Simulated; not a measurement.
# Co2La2Sn2, PBE: a self-consistent calculation at fixed positions

Program: an electronic-structure code (development build), plane waves with its own PAW datasets. The cell is a known structure type with other elements put in, then strained and with its atoms displaced. It was generated, and needn't be a real material.

## Input

Lengths are in Å, energies in eV and positions fractional. Keys for the starting density, mixing and convergence are left out.

```yaml
crystal:
  lattice:
    - [2.313906, 3.977325, 0.022742]
    - [-2.310421, 3.975313, 0.016726]
    - [0.010324, 0.039105, 7.767885]
  atoms:
    - { symbol: Co, position: [0.222852, 0.384942, 0.229945] }
    - { symbol: Co, position: [0.645429, 0.633102, 0.724035] }
    - { symbol: La, position: [0.003782, 0.92723, 0.963549] }
    - { symbol: La, position: [0.000799, 0.026534, 0.495236] }
    - { symbol: Sn, position: [0.332302, 0.265541, 0.759804] }
    - { symbol: Sn, position: [0.663924, 0.682604, 0.256192] }
kpoints:
  mp_grid: { grid: [5, 5, 3], shift: [0.5, 0.0, 0.5] }
magnetization:
  spin_polarized: false
scf:
  occupations: { method: fermi_dirac }
  lower_state_search: "off"
hamiltonian:
  pseudopotentials: { kind: paw }
  xc: pbe
basis:
  ecutwfc: 420
```

## Result

- Free energy: -34801.9364 eV per cell, -5800.3227 eV per atom (its zero depends on the PAW datasets)
- Energy extrapolated to zero smearing: -34801.8198 eV per cell
- Valence electrons: 84
- k-points at the start of the run: 38
- Spin: not polarised

Electrons near each atom are the smooth valence density's integral over a sphere (radii in Å: Co 1.39, La 1.40, Sn 1.40). The spheres may overlap, only waves up to 11 Å⁻¹ are summed, and the values aren't ionic charges.

| Atom | Electrons |
|---|---|
| Co 1 | 16.59 |
| Co 2 | 16.51 |
| La 3 | 8.27 |
| La 4 | 8.27 |
| Sn 5 | 12.51 |
| Sn 6 | 12.49 |

Long-wave Fourier components of the smooth valence density, as its integral over the cell times exp(-iG·r), in electrons:

| h k l | d, Å | Re | Im |
|---|---|---|---|
| 0 0 1 | 7.768 | -0.55 | 1.74 |
| 1 0 0 | 3.999 | -4.44 | -3.11 |
| 0 1 0 | 3.996 | -14.2 | 1.97 |
| 1 1 0 | 3.976 | -16.3 | -6.09 |
| 0 0 2 | 3.884 | -35.9 | -3.14 |
| 1 0 1 | 3.566 | -6.48 | -13.8 |
| 0 1 1 | 3.557 | -2.01 | 4.38 |
| 1 1 1 | 3.554 | 6.46 | 13.7 |
| 0 1 -1 | 3.549 | 1.42 | -5.59 |
| 1 0 -1 | 3.545 | 9.36 | 5.05 |
| 1 1 -1 | 3.525 | -9.94 | 0.07 |
| 1 0 2 | 2.796 | 19.7 | 5.28 |
| 1 1 2 | 2.792 | 25.4 | 10.2 |
| 0 1 2 | 2.789 | 27.2 | 6.71 |

This state isn't known to be the ground state.
